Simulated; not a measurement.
# Ni4Y4, PBE: a self-consistent calculation at fixed positions

Program: an electronic-structure code (development build), plane waves with its own PAW datasets. The cell is a known structure type with other elements put in, then strained and with its atoms displaced. It was generated, and needn't be a real material.

## Input

Lengths are in Å, energies in eV and positions fractional. Keys for the starting density, mixing and convergence are left out.

```yaml
crystal:
  lattice:
    - [7.165588, 0.033194, 0.036486]
    - [0.019604, 4.308237, 0.080713]
    - [0.028262, 0.105863, 5.473179]
  atoms:
    - { symbol: Ni, position: [0.020234, 0.244192, 0.623804] }
    - { symbol: Ni, position: [0.467845, 0.752473, 0.112504] }
    - { symbol: Ni, position: [0.52724, 0.257021, 0.884032] }
    - { symbol: Ni, position: [0.97908, 0.748767, 0.389858] }
    - { symbol: "Y", position: [0.18905, 0.251222, 0.13151] }
    - { symbol: "Y", position: [0.317259, 0.749585, 0.631186] }
    - { symbol: "Y", position: [0.685365, 0.25846, 0.368108] }
    - { symbol: "Y", position: [0.816129, 0.754421, 0.874196] }
kpoints:
  mp_grid: { grid: [3, 4, 4], shift: [0.5, 0.0, 0.5] }
magnetization:
  spin_polarized: false
scf:
  occupations: { method: fermi_dirac }
  lower_state_search: "off"
hamiltonian:
  pseudopotentials: { kind: paw }
  xc: pbe
basis:
  ecutwfc: 420
```

## Result

- Free energy: -38757.0252 eV per cell, -4844.6281 eV per atom (its zero depends on the PAW datasets)
- Energy extrapolated to zero smearing: -38756.9146 eV per cell
- Valence electrons: 116
- k-points at the start of the run: 24
- Spin: not polarised

Electrons near each atom are the smooth valence density's integral over a sphere (radii in Å: Ni 1.38, Y 1.40). The spheres may overlap, only waves up to 11 Å⁻¹ are summed, and the values aren't ionic charges.

| Atom | Electrons |
|---|---|
| Ni 1 | 17.62 |
| Ni 2 | 17.64 |
| Ni 3 | 17.63 |
| Ni 4 | 17.62 |
| Y 5 | 8.86 |
| Y 6 | 8.86 |
| Y 7 | 8.85 |
| Y 8 | 8.86 |

Long-wave Fourier components of the smooth valence density, as its integral over the cell times exp(-iG·r), in electrons:

| h k l | d, Å | Re | Im |
|---|---|---|---|
| 1 0 0 | 7.165 | 0.05 | -0.51 |
| 0 0 1 | 5.470 | 0.62 | 1.09 |
| 1 0 1 | 4.369 | -39.3 | 0.23 |
| 1 0 -1 | 4.327 | -37.2 | -1.17 |
| 0 1 0 | 4.306 | -0.26 | 0.03 |
| 1 1 0 | 3.705 | 2.66 | -0.17 |
| 1 -1 0 | 3.676 | -0.54 | -0.50 |
| 2 0 0 | 3.583 | 38.7 | 1.41 |
| 0 1 1 | 3.448 | 20.6 | -0.25 |
| 0 1 -1 | 3.322 | -21.2 | -0.74 |
| 1 1 1 | 3.123 | -6.78 | 0.31 |
| 1 -1 -1 | 3.091 | 7.92 | -0.16 |
| 1 1 -1 | 3.015 | -7.30 | -1.23 |
| 1 -1 1 | 3.013 | 5.92 | 2.02 |

This state isn't known to be the ground state.
